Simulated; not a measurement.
# Au4Sn4Co4, r2SCAN: a self-consistent calculation at fixed positions

Program: an electronic-structure code (development build), plane waves with its own PAW datasets. The cell is a known structure type with other elements put in, at an estimated volume. It was generated, and needn't be a real material.

## Input

Lengths are in Å, energies in eV and positions fractional. Keys for the starting density, mixing and convergence are left out.

```yaml
crystal:
  lattice:
    - [6.935758, 0.0, 0.0]
    - [0.0, 4.272585, 0.0]
    - [0.0, 0.0, 7.257785]
  atoms:
    - { symbol: Au, position: [0.29831, 0.25, 0.39391] }
    - { symbol: Au, position: [0.20169, 0.75, 0.89391] }
    - { symbol: Au, position: [0.79831, 0.25, 0.10609] }
    - { symbol: Au, position: [0.70169, 0.75, 0.60609] }
    - { symbol: Sn, position: [0.16234, 0.25, 0.07482] }
    - { symbol: Sn, position: [0.33766, 0.75, 0.57482] }
    - { symbol: Sn, position: [0.66234, 0.25, 0.42518] }
    - { symbol: Sn, position: [0.83766, 0.75, 0.92518] }
    - { symbol: Co, position: [0.0183, 0.25, 0.68232] }
    - { symbol: Co, position: [0.4817, 0.75, 0.18232] }
    - { symbol: Co, position: [0.5183, 0.25, 0.81768] }
    - { symbol: Co, position: [0.9817, 0.75, 0.31768] }
kpoints:
  mp_grid: { grid: [3, 4, 3], shift: [0.0, 0.5, 0.5] }
magnetization:
  spin_polarized: false
scf:
  occupations: { method: gaussian, width: 0.0218 }
  lower_state_search: "off"
hamiltonian:
  pseudopotentials: { kind: paw }
  xc: r2scan
basis:
  ecutwfc: 500
```

## Result

- Free energy: -97324.1410 eV per cell, -8110.3451 eV per atom (its zero depends on the PAW datasets)
- Energy extrapolated to zero smearing: -97324.1389 eV per cell
- Valence electrons: 200
- k-points at the start of the run: 8
- Spin: not polarised

Electrons near each atom are the smooth valence density's integral over a sphere (radii in Å: Au 1.40, Sn 1.40, Co 1.39). The spheres may overlap, only waves up to 11 Å⁻¹ are summed, and the values aren't ionic charges.

| Atom | Electrons |
|---|---|
| Au 1 | 18.24 |
| Au 2 | 18.24 |
| Au 3 | 18.24 |
| Au 4 | 18.24 |
| Sn 5 | 12.62 |
| Sn 6 | 12.62 |
| Sn 7 | 12.62 |
| Sn 8 | 12.62 |
| Co 9 | 16.16 |
| Co 10 | 16.16 |
| Co 11 | 16.16 |
| Co 12 | 16.16 |

Long-wave Fourier components of the smooth valence density, as its integral over the cell times exp(-iG·r), in electrons:

| h k l | d, Å | Re | Im |
|---|---|---|---|
| 1 0 1 | 5.014 | 10.8 | 0.00 |
| 1 0 -1 | 5.014 | 10.8 | 0.00 |
| 0 1 1 | 3.682 | -0.65 | 0.00 |
| 0 1 -1 | 3.682 | 0.65 | 0.00 |
| 0 0 2 | 3.629 | -1.38 | 0.00 |
| 2 0 0 | 3.468 | -7.02 | 0.00 |
| 1 1 1 | 3.252 | 13.6 | 0.00 |
| 1 1 -1 | 3.252 | 13.6 | 0.00 |
| 1 -1 1 | 3.252 | -13.6 | 0.00 |
| 1 -1 -1 | 3.252 | -13.6 | 0.00 |
| 1 0 2 | 3.215 | 17.8 | 0.00 |
| 1 0 -2 | 3.215 | -17.8 | 0.00 |
| 2 0 1 | 3.129 | 14.3 | 0.00 |
| 2 0 -1 | 3.129 | -14.3 | 0.00 |

This state isn't known to be the ground state.
